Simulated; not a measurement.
# Mn3Ru3F3, HSE06: a self-consistent calculation at fixed positions

Program: an electronic-structure code (development build), plane waves with its own PAW datasets. The cell is a known structure type with other elements put in, at an estimated volume. It was generated, and needn't be a real material.

## Input

Lengths are in Å, energies in eV and positions fractional. Keys for the starting density, mixing and convergence are left out.

```yaml
crystal:
  lattice:
    - [5.955496, 0.0, 0.0]
    - [-2.977748, 5.157612, 0.0]
    - [0.0, 0.0, 3.303378]
  atoms:
    - { symbol: Mn, position: [0.594, 0.0, 0.5] }
    - { symbol: Mn, position: [0.406, 0.406, 0.5] }
    - { symbol: Mn, position: [0.0, 0.594, 0.5] }
    - { symbol: Ru, position: [0.257, 0.0, 0.0] }
    - { symbol: Ru, position: [0.743, 0.743, 0.0] }
    - { symbol: Ru, position: [0.0, 0.257, 0.0] }
    - { symbol: F, position: [0.0, 0.0, 0.5] }
    - { symbol: F, position: [0.3333, 0.6667, 0.0] }
    - { symbol: F, position: [0.6667, 0.3333, 0.0] }
kpoints:
  mp_grid: { grid: [2, 2, 4], shift: [0, 0, 0] }
magnetization:
  spin_polarized: false
scf:
  occupations: { method: fermi_dirac }
hamiltonian:
  pseudopotentials: { kind: paw }
  xc: hse06
basis:
  ecutwfc: 420
```

## Result

The hybrid ran on the mesh above. Its free energy and density were then corrected to a 4×4×5 mesh, by adding the change that a PBE run showed between the two meshes.

- Free energy: -31738.3305 eV per cell, -3526.4812 eV per atom (its zero depends on the PAW datasets)
- Valence electrons: 114
- k-points at the start of the run: 9
- Spin: not polarised

Electrons near each atom are the smooth valence density's integral over a sphere (radii in Å: Mn 1.40, Ru 1.40, F 0.96). The spheres may overlap, only waves up to 11 Å⁻¹ are summed, and the values aren't ionic charges.

| Atom | Electrons |
|---|---|
| Mn 1 | 14.41 |
| Mn 2 | 14.41 |
| Mn 3 | 14.41 |
| Ru 4 | 15.33 |
| Ru 5 | 15.33 |
| Ru 6 | 15.33 |
| F 7 | 6.84 |
| F 8 | 6.76 |
| F 9 | 6.76 |

Long-wave Fourier components of the smooth valence density, as its integral over the cell times exp(-iG·r), in electrons:

| h k l | d, Å | Re | Im |
|---|---|---|---|
| 0 1 0 | 5.158 | 3.54 | 0.00 |
| 1 0 0 | 5.158 | 3.54 | 0.00 |
| 1 -1 0 | 5.158 | 3.53 | 0.00 |
| 0 0 1 | 3.303 | 4.15 | 0.00 |
| 1 1 0 | 2.978 | -7.86 | 0.95 |
| 1 -2 0 | 2.978 | -7.86 | 0.95 |
| 2 -1 0 | 2.978 | -7.86 | -0.95 |
| 0 1 1 | 2.782 | 4.57 | 0.00 |
| 0 1 -1 | 2.782 | 4.57 | 0.00 |
| 1 0 1 | 2.782 | 4.57 | 0.00 |
| 1 0 -1 | 2.782 | 4.57 | 0.00 |
| 1 -1 1 | 2.782 | 4.56 | 0.00 |
| 1 -1 -1 | 2.782 | 4.56 | 0.00 |
| 0 2 0 | 2.579 | 8.36 | 0.00 |

This state isn't known to be the ground state.
